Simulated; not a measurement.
# O8Lu2V2, BLYP: a self-consistent calculation at fixed positions

Program: an electronic-structure code (development build), plane waves with its own PAW datasets. The cell is strained, with displaced atoms. It was generated, and needn't be a real material.

## Input

Lengths are in Å, energies in eV and positions fractional. Keys for the starting density, mixing and convergence are left out.

```yaml
crystal:
  lattice:
    - [-3.55577863, 3.54957985, 3.11218531]
    - [3.56252663, -3.57828818, 3.1523386]
    - [3.50666781, 3.52917737, -3.14469668]
  atoms:
    - { symbol: O, position: [0.53917702, 0.35242278, 0.19097358] }
    - { symbol: O, position: [0.10126465, 0.41240148, 0.31114269] }
    - { symbol: O, position: [0.16179845, 0.35460742, 0.81255162] }
    - { symbol: O, position: [0.09878036, 0.78930522, 0.68850097] }
    - { symbol: O, position: [0.20964025, 0.89978435, 0.30971126] }
    - { symbol: O, position: [0.64994034, 0.45827354, 0.80823247] }
    - { symbol: O, position: [0.58660794, 0.8986358, 0.68734006] }
    - { symbol: O, position: [0.6503574, 0.83715783, 0.18865047] }
    - { symbol: Lu, position: [0.99861834, 0.0007465, 0.00569929] }
    - { symbol: Lu, position: [0.75087783, 0.25264395, 0.50340531] }
    - { symbol: V, position: [0.49902652, 0.50217035, 0.99870871] }
    - { symbol: V, position: [0.25105019, 0.75139514, 0.50381886] }
kpoints:
  mp_grid: { grid: [4, 4, 4], shift: [0.0, 0.0, 0.5] }
magnetization:
  spin_polarized: false
scf:
  occupations: { method: fermi_dirac, width: 0.1288 }
  lower_state_search: "off"
hamiltonian:
  pseudopotentials: { kind: paw }
  xc: blyp
basis:
  ecutwfc: 420
```

## Result

- Free energy: -39920.3317 eV per cell, -3326.6943 eV per atom (its zero depends on the PAW datasets)
- Energy extrapolated to zero smearing: -39920.3317 eV per cell
- Valence electrons: 124
- k-points at the start of the run: 32
- Spin: not polarised

Electrons near each atom are the smooth valence density's integral over a sphere (radii in Å: O 0.95, Lu 1.40, V 1.40). The spheres may overlap, only waves up to 11 Å⁻¹ are summed, and the values aren't ionic charges.

| Atom | Electrons |
|---|---|
| O 1 | 5.80 |
| O 2 | 5.82 |
| O 3 | 5.84 |
| O 4 | 5.83 |
| O 5 | 5.80 |
| O 6 | 5.82 |
| O 7 | 5.85 |
| O 8 | 5.84 |
| Lu 9 | 22.79 |
| Lu 10 | 22.79 |
| V 11 | 16.05 |
| V 12 | 16.10 |

Long-wave Fourier components of the smooth valence density, as its integral over the cell times exp(-iG·r), in electrons:

| h k l | d, Å | Re | Im |
|---|---|---|---|
| 1 -1 0 | 5.037 | -0.02 | 0.16 |
| 0 0 1 | 4.967 | -0.13 | -0.04 |
| 0 1 -1 | 4.712 | 7.10 | 8.01 |
| 0 1 0 | 4.693 | 6.56 | -6.89 |
| 1 0 -1 | 4.684 | 7.41 | -6.23 |
| 1 0 0 | 4.670 | 7.12 | 7.13 |
| 1 -1 1 | 3.539 | 60.7 | -0.72 |
| 1 -1 -1 | 3.534 | 60.6 | 2.28 |
| 1 1 -1 | 3.132 | 0.02 | 0.55 |
| 1 -2 1 | 2.848 | 2.72 | 2.19 |
| 1 -2 0 | 2.842 | 3.35 | -3.10 |
| 2 -1 -1 | 2.829 | 2.40 | 3.43 |
| 2 -1 0 | 2.827 | 3.06 | -2.68 |
| 0 1 -2 | 2.820 | 2.97 | -1.40 |

This state isn't known to be the ground state.
